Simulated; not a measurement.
# Tl3Ru3O9, r2SCAN: a self-consistent calculation at fixed positions

Program: an electronic-structure code (development build), plane waves with its own PAW datasets. The cell is a known structure type with other elements put in, at an estimated volume. It was generated, and needn't be a real material.

## Input

Lengths are in Å, energies in eV and positions fractional. Keys for the starting density, mixing and convergence are left out.

```yaml
crystal:
  lattice:
    - [2.74371915, 4.75225927, 0.0]
    - [-2.74371915, 4.75225927, 0.0]
    - [0.0, -3.16817218, 6.87145457]
  atoms:
    - { symbol: Tl, position: [0.0, 0.0, 0.0] }
    - { symbol: Ru, position: [0.5, 0.5, 0.5] }
    - { symbol: Tl, position: [0.218, 0.218, 0.654] }
    - { symbol: Tl, position: [0.782, 0.782, 0.346] }
    - { symbol: O, position: [0.5, 0.5, 0.0] }
    - { symbol: O, position: [0.0, 0.5, 0.0] }
    - { symbol: O, position: [0.5, 0.0, 0.0] }
    - { symbol: Ru, position: [0.367, 0.367, 0.101] }
    - { symbol: Ru, position: [0.633, 0.633, 0.899] }
    - { symbol: O, position: [0.7335, 0.1995, 0.6665] }
    - { symbol: O, position: [0.7335, 0.7335, 0.6665] }
    - { symbol: O, position: [0.1995, 0.7335, 0.6665] }
    - { symbol: O, position: [0.2665, 0.8005, 0.3335] }
    - { symbol: O, position: [0.8005, 0.2665, 0.3335] }
    - { symbol: O, position: [0.2665, 0.2665, 0.3335] }
kpoints:
  mp_grid: { grid: [4, 4, 3], shift: [0.0, 0.0, 0.5] }
magnetization:
  spin_polarized: false
scf:
  occupations: { method: fermi_dirac }
  lower_state_search: "off"
hamiltonian:
  pseudopotentials: { kind: paw }
  xc: r2scan
basis:
  ecutwfc: 500
```

## Result

- Free energy: -57147.6621 eV per cell, -3809.8441 eV per atom (its zero depends on the PAW datasets)
- Energy extrapolated to zero smearing: -57147.4945 eV per cell
- Valence electrons: 141
- k-points at the start of the run: 17
- Spin: not polarised

Electrons near each atom are the smooth valence density's integral over a sphere (radii in Å: Tl 1.40, Ru 1.40, O 0.95). The spheres may overlap, only waves up to 11 Å⁻¹ are summed, and the values aren't ionic charges.

| Atom | Electrons |
|---|---|
| Tl 1 | 11.29 |
| Ru 2 | 15.50 |
| Tl 3 | 11.16 |
| Tl 4 | 11.16 |
| O 5 | 6.02 |
| O 6 | 6.02 |
| O 7 | 6.02 |
| Ru 8 | 16.73 |
| Ru 9 | 16.73 |
| O 10 | 5.55 |
| O 11 | 5.55 |
| O 12 | 5.55 |
| O 13 | 5.55 |
| O 14 | 5.55 |
| O 15 | 5.55 |

Long-wave Fourier components of the smooth valence density, as its integral over the cell times exp(-iG·r), in electrons:

| h k l | d, Å | Re | Im |
|---|---|---|---|
| 0 0 1 | 6.872 | 6.87 | 0.00 |
| 0 1 0 | 4.631 | -19.8 | 0.00 |
| 1 0 0 | 4.631 | -19.8 | 0.00 |
| 1 1 -1 | 4.631 | -19.8 | 0.00 |
| 0 1 -1 | 4.316 | 5.62 | 0.00 |
| 1 0 -1 | 4.316 | 5.62 | 0.00 |
| 1 1 0 | 4.316 | 5.62 | 0.00 |
| 1 1 -2 | 3.494 | -5.06 | 0.00 |
| 0 1 1 | 3.494 | -5.06 | 0.00 |
| 1 0 1 | 3.494 | -5.06 | 0.00 |
| 0 0 2 | 3.436 | 18.7 | 0.00 |
| 0 1 -2 | 3.114 | 6.22 | 0.00 |
| 1 0 -2 | 3.114 | 6.22 | 0.00 |
| 1 1 1 | 3.114 | 6.22 | 0.00 |

This state isn't known to be the ground state.
